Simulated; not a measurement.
# Bi4Mg4Ba2, a composed functional: a self-consistent calculation at fixed positions

Program: an electronic-structure code (development build), plane waves with its own PAW datasets. The cell is a slab in vacuum. It was generated, and needn't be a real material.

## Input

Lengths are in Å, energies in eV and positions fractional. Keys for the starting density, mixing and convergence are left out.

```yaml
crystal:
  lattice:
    - [8.427728, 0.0, 0.0]
    - [-0.029855, 4.952409, 0.0]
    - [0.0, 0.0, 17.047858]
  atoms:
    - { symbol: Bi, position: [0.27959, 0.430993, 0.040574] }
    - { symbol: Bi, position: [0.241926, 0.9078, 0.299342] }
    - { symbol: Bi, position: [0.739969, 0.90474, 0.13344] }
    - { symbol: Bi, position: [0.724459, 0.390655, 0.386885] }
    - { symbol: Mg, position: [0.634234, 0.408829, 0.04224] }
    - { symbol: Mg, position: [0.62932, 0.935411, 0.297514] }
    - { symbol: Mg, position: [0.361438, 0.910577, 0.126574] }
    - { symbol: Mg, position: [0.369026, 0.425336, 0.379222] }
    - { symbol: Ba, position: [0.006341, 0.429833, 0.207666] }
    - { symbol: Ba, position: [0.99884, 0.874916, 0.470142] }
kpoints:
  mp_grid: { grid: [2, 4, 1], shift: [0.5, 0.5, 0.0] }
magnetization:
  spin_polarized: false
scf:
  occupations: { method: fermi_dirac, width: 0.0166 }
  lower_state_search: "off"
hamiltonian:
  pseudopotentials: { kind: paw }
  xc: { exchange: { rpbe: 0.8, slater: 0.2 }, correlation: lda }
basis:
  ecutwfc: 420
```

## Result

- Free energy: -69381.2851 eV per cell, -6938.1285 eV per atom (its zero depends on the PAW datasets)
- Energy extrapolated to zero smearing: -69381.2848 eV per cell
- Valence electrons: 120
- k-points at the start of the run: 4
- Spin: not polarised

Electrons near each atom are the smooth valence density's integral over a sphere (radii in Å: Bi 1.40, Mg 1.40, Ba 1.40). The spheres may overlap, only waves up to 11 Å⁻¹ are summed, and the values aren't ionic charges.

| Atom | Electrons |
|---|---|
| Bi 1 | 12.91 |
| Bi 2 | 13.00 |
| Bi 3 | 12.98 |
| Bi 4 | 12.97 |
| Mg 5 | 8.72 |
| Mg 6 | 8.79 |
| Mg 7 | 8.80 |
| Mg 8 | 8.77 |
| Ba 9 | 7.37 |
| Ba 10 | 7.33 |

Long-wave Fourier components of the smooth valence density, as the integral over the cell of the density times exp(-iG·r), in electrons:

| h k l | d, Å | Re | Im |
|---|---|---|---|
| 0 0 1 | 17.048 | 8.07 | -75.0 |
| 0 0 2 | 8.524 | 2.62 | 0.75 |
| 1 0 0 | 8.428 | -13.4 | -0.49 |
| 1 0 1 | 7.555 | -9.99 | 3.27 |
| 1 0 -1 | 7.555 | -11.6 | -14.4 |
| 1 0 2 | 5.993 | -1.77 | -0.85 |
| 1 0 -2 | 5.993 | -3.55 | 1.63 |
| 0 0 3 | 5.683 | 16.7 | -31.5 |
| 0 1 0 | 4.952 | -1.21 | 1.82 |
| 0 1 1 | 4.756 | 1.52 | -9.68 |
| 0 1 -1 | 4.756 | -9.83 | 7.64 |
| 1 0 3 | 4.712 | -11.7 | 2.29 |
| 1 0 -3 | 4.712 | -26.0 | -23.8 |
| 0 1 2 | 4.282 | -14.2 | -20.8 |

This state isn't known to be the ground state.
